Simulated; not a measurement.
# Ir4Ca2, PBE: a self-consistent calculation at fixed positions

Program: an electronic-structure code (development build), plane waves with its own PAW datasets. The cell is a known structure type with other elements put in, then strained and with its atoms displaced. It was generated, and needn't be a real material.

## Input

Lengths are in Å, energies in eV and positions fractional. Keys for the starting density, mixing and convergence are left out.

```yaml
crystal:
  lattice:
    - [-0.087039, 3.681068, 3.645164]
    - [3.598888, 0.004736, 3.553388]
    - [3.62898, 3.619384, -0.025356]
  atoms:
    - { symbol: Ir, position: [0.586806, 0.621675, 0.638276] }
    - { symbol: Ir, position: [0.15585, 0.558787, 0.621001] }
    - { symbol: Ir, position: [0.546924, 0.640848, 0.17605] }
    - { symbol: Ir, position: [0.655594, 0.068002, 0.607057] }
    - { symbol: Ca, position: [0.029863, 0.025027, 0.00377] }
    - { symbol: Ca, position: [0.238138, 0.284144, 0.22444] }
kpoints:
  mp_grid: { grid: [4, 4, 4], shift: [0.0, 0.0, 0.5] }
magnetization:
  spin_polarized: false
scf:
  occupations: { method: fermi_dirac }
  lower_state_search: "off"
hamiltonian:
  pseudopotentials: { kind: paw }
  xc: pbe
basis:
  ecutwfc: 420
```

## Result

- Free energy: -51373.8992 eV per cell, -8562.3165 eV per atom (its zero depends on the PAW datasets)
- Energy extrapolated to zero smearing: -51373.8323 eV per cell
- Valence electrons: 88
- k-points at the start of the run: 32
- Spin: not polarised

Electrons near each atom are the smooth valence density's integral over a sphere (radii in Å: Ir 1.40, Ca 1.40). The spheres may overlap, only waves up to 11 Å⁻¹ are summed, and the values aren't ionic charges.

| Atom | Electrons |
|---|---|
| Ir 1 | 16.49 |
| Ir 2 | 16.69 |
| Ir 3 | 16.66 |
| Ir 4 | 16.40 |
| Ca 5 | 8.94 |
| Ca 6 | 8.89 |

Long-wave Fourier components of the smooth valence density, as its integral over the cell times exp(-iG·r), in electrons:

| h k l | d, Å | Re | Im |
|---|---|---|---|
| 1 0 0 | 4.295 | -15.8 | 1.81 |
| 0 0 1 | 4.199 | -13.4 | 7.87 |
| 1 1 1 | 4.160 | -7.18 | -16.6 |
| 0 1 0 | 4.152 | -12.0 | 9.79 |
| 0 1 1 | 3.656 | 3.66 | -1.99 |
| 1 0 1 | 3.647 | 0.92 | -3.06 |
| 1 1 0 | 3.610 | 2.63 | -0.43 |
| 1 0 -1 | 2.611 | 11.7 | -5.45 |
| 1 -1 0 | 2.602 | 10.8 | 17.3 |
| 2 1 1 | 2.589 | 8.29 | -0.80 |
| 1 1 2 | 2.563 | 8.51 | 5.74 |
| 0 1 -1 | 2.543 | 8.88 | -2.34 |
| 1 2 1 | 2.529 | 8.78 | -5.13 |
| 1 -1 -1 | 2.234 | 13.2 | 6.70 |

This state isn't known to be the ground state.
